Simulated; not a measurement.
# Cs2Cl6Re, r2SCAN: a self-consistent calculation at fixed positions

Program: an electronic-structure code (development build), plane waves with its own PAW datasets. The cell is strained, with displaced atoms. It was generated, and needn't be a real material.

## Input

Lengths are in Å, energies in eV and positions fractional. Keys for the starting density, mixing and convergence are left out.

```yaml
crystal:
  lattice:
    - [-0.00331, 5.308942, 5.207111]
    - [4.955243, 0.00587, 5.197931]
    - [4.863956, 5.208476, 0.097156]
  atoms:
    - { symbol: Cs, position: [0.238565, 0.263164, 0.245763] }
    - { symbol: Cs, position: [0.761909, 0.741383, 0.745467] }
    - { symbol: Cl, position: [0.750606, 0.218492, 0.246491] }
    - { symbol: Cl, position: [0.21881, 0.764691, 0.239185] }
    - { symbol: Cl, position: [0.23441, 0.759163, 0.764691] }
    - { symbol: Cl, position: [0.754723, 0.242671, 0.790708] }
    - { symbol: Cl, position: [0.224229, 0.240969, 0.753343] }
    - { symbol: Cl, position: [0.771715, 0.787804, 0.230604] }
    - { symbol: Re, position: [0.98338, 0.006291, 0.01465] }
kpoints:
  mp_grid: { grid: [3, 3, 3], shift: [0.0, 0.0, 0.0] }
magnetization:
  spin_polarized: false
scf:
  occupations: { method: fermi_dirac, width: 0.0147 }
  lower_state_search: "off"
hamiltonian:
  pseudopotentials: { kind: paw }
  xc: r2scan
basis:
  ecutwfc: 500
```

## Result

- Free energy: -28766.6786 eV per cell, -3196.2976 eV per atom (its zero depends on the PAW datasets)
- Energy extrapolated to zero smearing: -28766.6711 eV per cell
- Valence electrons: 75
- k-points at the start of the run: 14
- Spin: not polarised

Electrons near each atom are the smooth valence density's integral over a sphere (radii in Å: Cs 1.40, Cl 1.28, Re 1.40). The spheres may overlap, only waves up to 11 Å⁻¹ are summed, and the values aren't ionic charges.

| Atom | Electrons |
|---|---|
| Cs 1 | 6.69 |
| Cs 2 | 6.69 |
| Cl 3 | 6.37 |
| Cl 4 | 6.25 |
| Cl 5 | 6.23 |
| Cl 6 | 6.27 |
| Cl 7 | 6.24 |
| Cl 8 | 6.36 |
| Re 9 | 13.76 |

Long-wave Fourier components of the smooth valence density, as the integral over the cell of the density times exp(-iG·r), in electrons:

| h k l | d, Å | Re | Im |
|---|---|---|---|
| 1 0 0 | 5.929 | 17.0 | 1.33 |
| 1 1 1 | 5.926 | 19.0 | -0.35 |
| 0 1 0 | 5.923 | 15.6 | -0.52 |
| 0 0 1 | 5.779 | 15.7 | -1.18 |
| 1 0 1 | 5.254 | 11.5 | 0.80 |
| 1 1 0 | 5.152 | 11.5 | 3.75 |
| 0 1 1 | 4.910 | 11.0 | -3.76 |
| 2 1 1 | 3.717 | 10.2 | 1.70 |
| 0 1 -1 | 3.641 | 9.45 | 1.69 |
| 1 -1 0 | 3.622 | 9.09 | 1.69 |
| 1 2 1 | 3.587 | 9.83 | -1.47 |
| 1 1 2 | 3.554 | 9.43 | -0.01 |
| 1 0 -1 | 3.523 | 8.67 | 2.77 |
| 2 0 1 | 3.172 | 6.71 | 0.91 |

This state isn't known to be the ground state.
